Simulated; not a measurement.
# Rh3LuB, PBE: a self-consistent calculation at fixed positions

Program: an electronic-structure code (development build), plane waves with its own PAW datasets. The cell is disordered. It was generated, and needn't be a real material.

## Input

Lengths are in Å, energies in eV and positions fractional. Keys for the starting density, mixing and convergence are left out.

```yaml
crystal:
  lattice:
    - [4.010666, 0.050304, -0.153764]
    - [0.865045, 4.142246, -0.572746]
    - [0.331244, 0.610309, 4.738584]
  atoms:
    - { symbol: Rh, position: [0.561407, 0.435345, 0.123741] }
    - { symbol: Rh, position: [0.936508, 0.823974, 0.006162] }
    - { symbol: Rh, position: [0.949611, 0.686239, 0.504805] }
    - { symbol: Lu, position: [0.356752, 0.117279, 0.68799] }
    - { symbol: B, position: [0.441401, 0.94278, 0.213357] }
kpoints:
  mp_grid: { grid: [5, 4, 4], shift: [0.5, 0.5, 0.0] }
magnetization:
  spin_polarized: false
scf:
  occupations: { method: fermi_dirac }
  lower_state_search: "off"
hamiltonian:
  pseudopotentials: { kind: paw }
  xc: pbe
basis:
  ecutwfc: 420
```

## Result

- Free energy: -34096.9159 eV per cell, -6819.3832 eV per atom (its zero depends on the PAW datasets)
- Energy extrapolated to zero smearing: -34096.8376 eV per cell
- Valence electrons: 79
- k-points at the start of the run: 40
- Spin: not polarised

Electrons near each atom are the smooth valence density's integral over a sphere (radii in Å: Rh 1.40, Lu 1.40, B 1.15). The spheres may overlap, only waves up to 11 Å⁻¹ are summed, and the values aren't ionic charges.

| Atom | Electrons |
|---|---|
| Rh 1 | 16.34 |
| Rh 2 | 16.59 |
| Rh 3 | 16.35 |
| Lu 4 | 23.10 |
| B 5 | 2.84 |

Long-wave Fourier components of the smooth valence density, as its integral over the cell times exp(-iG·r), in electrons:

| h k l | d, Å | Re | Im |
|---|---|---|---|
| 0 0 1 | 4.787 | 2.47 | 7.42 |
| 0 1 0 | 4.166 | 5.38 | 5.94 |
| 1 0 0 | 3.914 | -1.84 | -2.26 |
| 1 1 0 | 3.228 | -14.2 | 16.2 |
| 0 1 -1 | 3.146 | -11.0 | -16.5 |
| 0 1 1 | 3.139 | 5.74 | 18.7 |
| 1 0 1 | 3.079 | 11.3 | 7.12 |
| 1 0 -1 | 2.983 | -18.4 | 10.4 |
| 1 1 1 | 2.708 | 21.8 | -17.6 |
| 1 1 -1 | 2.646 | 17.4 | 23.9 |
| 1 -1 0 | 2.583 | 12.9 | -37.4 |
| 0 0 2 | 2.393 | 5.94 | -20.3 |
| 1 -1 1 | 2.295 | 19.5 | 1.46 |
| 1 -1 -1 | 2.252 | 1.02 | 6.70 |

This state isn't known to be the ground state.
